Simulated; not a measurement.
# Lu2Si2O7, PBE: a self-consistent calculation at fixed positions

Program: an electronic-structure code (development build), plane waves with its own PAW datasets. The cell is strained, with displaced atoms. It was generated, and needn't be a real material.

## Input

Lengths are in Å, energies in eV and positions fractional. Keys for the starting density, mixing and convergence are left out.

```yaml
crystal:
  lattice:
    - [3.558496, 4.568221, -0.044718]
    - [3.658988, -4.645134, 0.115952]
    - [0.996109, 0.072676, -4.516108]
  atoms:
    - { symbol: Lu, position: [0.323367, 0.701908, 0.995208] }
    - { symbol: Lu, position: [0.696927, 0.31598, 0.986661] }
    - { symbol: Si, position: [0.222369, 0.218023, 0.592611] }
    - { symbol: Si, position: [0.774679, 0.783375, 0.418198] }
    - { symbol: O, position: [0.997288, 0.008281, 0.510068] }
    - { symbol: O, position: [0.383153, 0.380401, 0.282589] }
    - { symbol: O, position: [0.612538, 0.602371, 0.734125] }
    - { symbol: O, position: [0.38075, 0.089638, 0.782525] }
    - { symbol: O, position: [0.920819, 0.614871, 0.221153] }
    - { symbol: O, position: [0.605087, 0.929384, 0.229774] }
    - { symbol: O, position: [0.095851, 0.385383, 0.775242] }
kpoints:
  mp_grid: { grid: [3, 3, 4], shift: [0.0, 0.0, 0.5] }
magnetization:
  spin_polarized: false
scf:
  occupations: { method: fermi_dirac }
  lower_state_search: "off"
hamiltonian:
  pseudopotentials: { kind: paw }
  xc: pbe
basis:
  ecutwfc: 420
```

## Result

- Free energy: -34725.1951 eV per cell, -3156.8359 eV per atom (its zero depends on the PAW datasets)
- Energy extrapolated to zero smearing: -34725.1951 eV per cell
- Valence electrons: 100
- k-points at the start of the run: 18
- Spin: not polarised

Electrons near each atom are the smooth valence density's integral over a sphere (radii in Å: Lu 1.40, Si 1.40, O 0.95). The spheres may overlap, only waves up to 11 Å⁻¹ are summed, and the values aren't ionic charges.

| Atom | Electrons |
|---|---|
| Lu 1 | 22.87 |
| Lu 2 | 22.89 |
| Si 3 | 7.01 |
| Si 4 | 5.69 |
| O 5 | 5.85 |
| O 6 | 5.84 |
| O 7 | 5.85 |
| O 8 | 5.83 |
| O 9 | 5.77 |
| O 10 | 5.75 |
| O 11 | 5.86 |

Long-wave Fourier components of the smooth valence density, as the integral over the cell of the density times exp(-iG·r), in electrons:

| h k l | d, Å | Re | Im |
|---|---|---|---|
| 0 1 0 | 5.682 | -15.9 | -0.57 |
| 1 0 0 | 5.527 | -17.7 | 0.10 |
| 1 -1 0 | 4.604 | -16.6 | -0.04 |
| 0 0 1 | 4.524 | 34.2 | 2.82 |
| 1 0 1 | 3.864 | -13.3 | 0.33 |
| 0 1 1 | 3.817 | -10.2 | 0.00 |
| 1 1 0 | 3.531 | 21.2 | -3.85 |
| 0 1 -1 | 3.314 | -23.4 | 2.38 |
| 1 -1 1 | 3.286 | -34.6 | -0.23 |
| 1 0 -1 | 3.224 | -22.5 | 1.22 |
| 1 -1 -1 | 3.171 | -35.1 | -0.85 |
| 1 1 1 | 3.112 | 41.5 | -1.76 |
| 1 -2 0 | 2.845 | 25.3 | 2.99 |
| 0 2 0 | 2.841 | -14.6 | 2.00 |

This state isn't known to be the ground state.
